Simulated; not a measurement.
# Ge2O8Ni4, PBE +U: a self-consistent calculation at fixed positions

Program: an electronic-structure code (development build), plane waves with its own PAW datasets. The cell is a known structure type with other elements put in, at an estimated volume. It was generated, and needn't be a real material.

## Input

Lengths are in Å, energies in eV and positions fractional. Keys for the starting density, mixing and convergence are left out.

```yaml
crystal:
  lattice:
    - [0.0, 4.19738684, 4.19738684]
    - [4.19738684, 0.0, 4.19738684]
    - [4.19738684, 4.19738684, 0.0]
  atoms:
    - { symbol: Ge, position: [0.0, 0.0, 0.0] }
    - { symbol: Ge, position: [0.25, 0.25, 0.25] }
    - { symbol: O, position: [0.375, 0.375, 0.375] }
    - { symbol: O, position: [0.375, 0.875, 0.875] }
    - { symbol: O, position: [0.375, 0.375, 0.875] }
    - { symbol: O, position: [0.875, 0.375, 0.875] }
    - { symbol: O, position: [0.875, 0.375, 0.375] }
    - { symbol: O, position: [0.875, 0.875, 0.875] }
    - { symbol: O, position: [0.375, 0.875, 0.375] }
    - { symbol: O, position: [0.875, 0.875, 0.375] }
    - { symbol: Ni, position: [0.625, 0.625, 0.625] }
    - { symbol: Ni, position: [0.125, 0.625, 0.625] }
    - { symbol: Ni, position: [0.625, 0.625, 0.125] }
    - { symbol: Ni, position: [0.625, 0.125, 0.625] }
kpoints:
  mp_grid: { grid: [4, 4, 4], shift: [0.0, 0.0, 0.0] }
magnetization:
  spin_polarized: true
scf:
  occupations: { method: methfessel_paxton, width: 0.112 }
hamiltonian:
  pseudopotentials: { kind: paw }
  xc: pbe
  hubbard:
    projectors: all-electron-ortho-atomic
    sites: [{ species: Ni, l: d, u: 3.22, j: 1.0 }]
basis:
  ecutwfc: 420
```

## Result

- Free energy: -36483.2563 eV per cell, -2605.9469 eV per atom (its zero depends on the PAW datasets)
- Energy extrapolated to zero smearing: -36483.2563 eV per cell
- Valence electrons: 148
- k-points at the start of the run: 8
- Spin: collinear
- Total spin moment of the cell: about 8.0 μB

Electrons near each atom are the smooth valence density's integral over a sphere (radii in Å: Ge 1.40, O 0.95, Ni 1.38). The spheres may overlap, only waves up to 11 Å⁻¹ are summed, and the values aren't ionic charges. The spin moments are the program's own, from other spheres that don't overlap.

| Atom | Electrons | Spin moment, μB |
|---|---|---|
| Ge 1 | 14.16 | 0.01 |
| Ge 2 | 14.16 | 0.01 |
| O 3 | 5.71 | 0.13 |
| O 4 | 5.71 | 0.13 |
| O 5 | 5.71 | 0.13 |
| O 6 | 5.71 | 0.13 |
| O 7 | 5.71 | 0.13 |
| O 8 | 5.71 | 0.13 |
| O 9 | 5.71 | 0.13 |
| O 10 | 5.71 | 0.13 |
| Ni 11 | 17.45 | 1.65 |
| Ni 12 | 17.45 | 1.65 |
| Ni 13 | 17.45 | 1.65 |
| Ni 14 | 17.45 | 1.65 |

Long-wave Fourier components of the smooth valence density, as its integral over the cell times exp(-iG·r), in electrons:

| h k l | d, Å | Re | Im |
|---|---|---|---|
| 0 0 1 | 4.847 | -10.7 | 10.7 |
| 0 1 0 | 4.847 | -10.7 | 10.7 |
| 1 0 0 | 4.847 | -10.7 | 10.7 |
| 1 1 1 | 4.847 | -10.7 | -10.7 |
| 0 1 -1 | 2.968 | 18.7 | 0.00 |
| 1 0 -1 | 2.968 | 18.7 | 0.00 |
| 1 1 2 | 2.968 | 18.7 | 0.00 |
| 1 2 1 | 2.968 | 18.7 | 0.00 |
| 1 -1 0 | 2.968 | 18.7 | 0.00 |
| 2 1 1 | 2.968 | 18.7 | 0.00 |
| 0 1 2 | 2.531 | 26.1 | 26.1 |
| 0 2 1 | 2.531 | 26.1 | 26.1 |
| 1 0 2 | 2.531 | 26.1 | 26.1 |
| 1 1 -1 | 2.531 | 26.1 | -26.1 |

This state isn't known to be the ground state.
